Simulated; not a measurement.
# SbNa3F6Se, a composed functional: a self-consistent calculation at fixed positions

Program: an electronic-structure code (development build), plane waves with its own PAW datasets. The cell is a stack of two films. It was generated, and needn't be a real material.

## Input

Lengths are in Å, energies in eV and positions fractional. Keys for the starting density, mixing and convergence are left out.

```yaml
crystal:
  lattice:
    - [5.317762, 0.056979, -0.042272]
    - [-2.609536, 4.483758, 0.021735]
    - [-0.073352, 0.001199, 9.208329]
  atoms:
    - { symbol: Sb, position: [0.967375, 0.156737, 0.397084] }
    - { symbol: Na, position: [0.323632, 0.823973, 0.071511] }
    - { symbol: F, position: [0.263464, 0.317167, 0.531565] }
    - { symbol: F, position: [0.096157, 0.42244, 0.268103] }
    - { symbol: F, position: [0.64769, 0.980835, 0.261613] }
    - { symbol: F, position: [0.821305, 0.842031, 0.530875] }
    - { symbol: F, position: [0.836413, 0.307614, 0.525093] }
    - { symbol: F, position: [0.123969, 0.006516, 0.25955] }
    - { symbol: Na, position: [0.817965, 0.762791, 0.912529] }
    - { symbol: Na, position: [0.125351, 0.416438, 0.736583] }
    - { symbol: Se, position: [0.489434, 0.089856, 0.823344] }
kpoints:
  mp_grid: { grid: [4, 4, 2], shift: [0.0, 0.0, 0.5] }
magnetization:
  spin_polarized: false
scf:
  occupations: { method: gaussian, width: 0.0274 }
  lower_state_search: "off"
hamiltonian:
  pseudopotentials: { kind: paw }
  xc:
    exchange: { pbe: { weight: 1.0, kappa: 0.616, mu: 0.2658 } }
    correlation: pbe
basis:
  ecutwfc: 420
```

## Result

- Free energy: -21342.0247 eV per cell, -1940.1841 eV per atom (its zero depends on the PAW datasets)
- Energy extrapolated to zero smearing: -21342.0247 eV per cell
- Valence electrons: 100
- k-points at the start of the run: 16
- Spin: not polarised

Electrons near each atom are the smooth valence density's integral over a sphere (radii in Å: Sb 1.40, Na 1.40, F 0.96, Se 1.40). The spheres may overlap, only waves up to 11 Å⁻¹ are summed, and the values aren't ionic charges.

| Atom | Electrons |
|---|---|
| Sb 1 | 15.44 |
| Na 2 | 8.35 |
| F 3 | 6.80 |
| F 4 | 6.91 |
| F 5 | 6.75 |
| F 6 | 6.74 |
| F 7 | 6.85 |
| F 8 | 6.76 |
| Na 9 | 8.20 |
| Na 10 | 8.30 |
| Se 11 | 14.94 |

Long-wave Fourier components of the smooth valence density, as its integral over the cell times exp(-iG·r), in electrons:

| h k l | d, Å | Re | Im |
|---|---|---|---|
| 0 0 1 | 9.207 | -11.9 | -1.97 |
| 1 0 0 | 4.624 | 13.8 | -2.05 |
| 0 0 2 | 4.604 | -5.43 | 17.4 |
| 1 -1 0 | 4.538 | -4.56 | 17.9 |
| 0 1 0 | 4.511 | 20.8 | -14.9 |
| 1 0 -1 | 4.155 | -18.2 | 8.25 |
| 1 0 1 | 4.110 | -23.4 | -20.7 |
| 1 -1 -1 | 4.093 | -26.8 | -14.5 |
| 0 1 1 | 4.052 | 7.72 | 14.4 |
| 0 1 -1 | 4.050 | 3.23 | 30.9 |
| 1 -1 1 | 4.048 | -1.11 | -22.6 |
| 1 0 -2 | 3.285 | 13.9 | 8.68 |
| 1 -1 -2 | 3.254 | 12.6 | -8.09 |
| 1 0 2 | 3.241 | -7.20 | 14.5 |

This state isn't known to be the ground state.
